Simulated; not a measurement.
# LiSb2Ba, a composed functional: a self-consistent calculation at fixed positions

Program: an electronic-structure code (development build), plane waves with its own PAW datasets. The system is an isolated atom, molecule or cluster in a periodic box.

## Input

Lengths are in Å, energies in eV and positions fractional. Keys for the starting density, mixing and convergence are left out.

```yaml
crystal:
  lattice:
    - [12.291763, 0.0, 0.0]
    - [0.0, 10.621459, 0.0]
    - [0.0, 0.0, 12.370759]
  atoms:
    - { symbol: Li, position: [0.584549635, 0.589925666, 0.463531914] }
    - { symbol: Sb, position: [0.666283718, 0.565937704, 0.668414729] }
    - { symbol: Sb, position: [0.54010282, 0.386195654, 0.349727192] }
    - { symbol: Ba, position: [0.333716282, 0.613804346, 0.331585271] }
kpoints:
  mp_grid: { grid: [1, 1, 1], shift: [0, 0, 0] }
magnetization:
  spin_polarized: true
scf:
  occupations: { method: fermi_dirac }
hamiltonian:
  pseudopotentials: { kind: paw }
  xc:
    exchange: pbe
    correlation: pbe
    exx: { coeff: 0.3, omega: 0.196 }
basis:
  ecutwfc: 420
```

## Result

- Free energy: -19134.8743 eV per cell, -4783.7186 eV per atom (its zero depends on the PAW datasets)
- Valence electrons: 43
- k-points at the start of the run: 1
- Spin: collinear
- Total spin moment of the cell: about 1.0 μB

Electrons near each atom are the smooth valence density's integral over a sphere (radii in Å: Li 1.40, Sb 1.40, Ba 1.40). The spheres may overlap, only waves up to 11 Å⁻¹ are summed, and the values aren't ionic charges. The spin moments are the program's own, from other spheres that don't overlap.

| Atom | Electrons | Spin moment, μB |
|---|---|---|
| Li 1 | 2.61 | 0.00 |
| Sb 2 | 12.90 | 0.70 |
| Sb 3 | 12.95 | -0.30 |
| Ba 4 | 7.28 | 0.00 |

Long-wave Fourier components of the smooth valence density, as its integral over the cell times exp(-iG·r), in electrons:

| h k l | d, Å | Re | Im |
|---|---|---|---|
| 0 0 1 | 12.371 | -22.9 | -7.37 |
| 1 0 0 | 12.292 | -28.6 | 10.3 |
| 0 1 0 | 10.621 | -33.0 | 3.14 |
| 1 0 1 | 8.719 | 2.32 | 3.25 |
| 1 0 -1 | 8.719 | 29.4 | -15.0 |
| 0 1 1 | 8.059 | 9.93 | 1.94 |
| 0 1 -1 | 8.059 | 25.2 | -4.54 |
| 1 1 0 | 8.037 | 22.8 | -7.36 |
| 1 -1 0 | 8.037 | 20.6 | -11.9 |
| 1 1 1 | 6.739 | 5.68 | -10.8 |
| 1 1 -1 | 6.739 | -30.6 | 18.9 |
| 1 -1 1 | 6.739 | -7.55 | 10.2 |
| 1 -1 -1 | 6.739 | -15.9 | 3.02 |
| 0 0 2 | 6.185 | -12.4 | 8.64 |

This state isn't known to be the ground state.
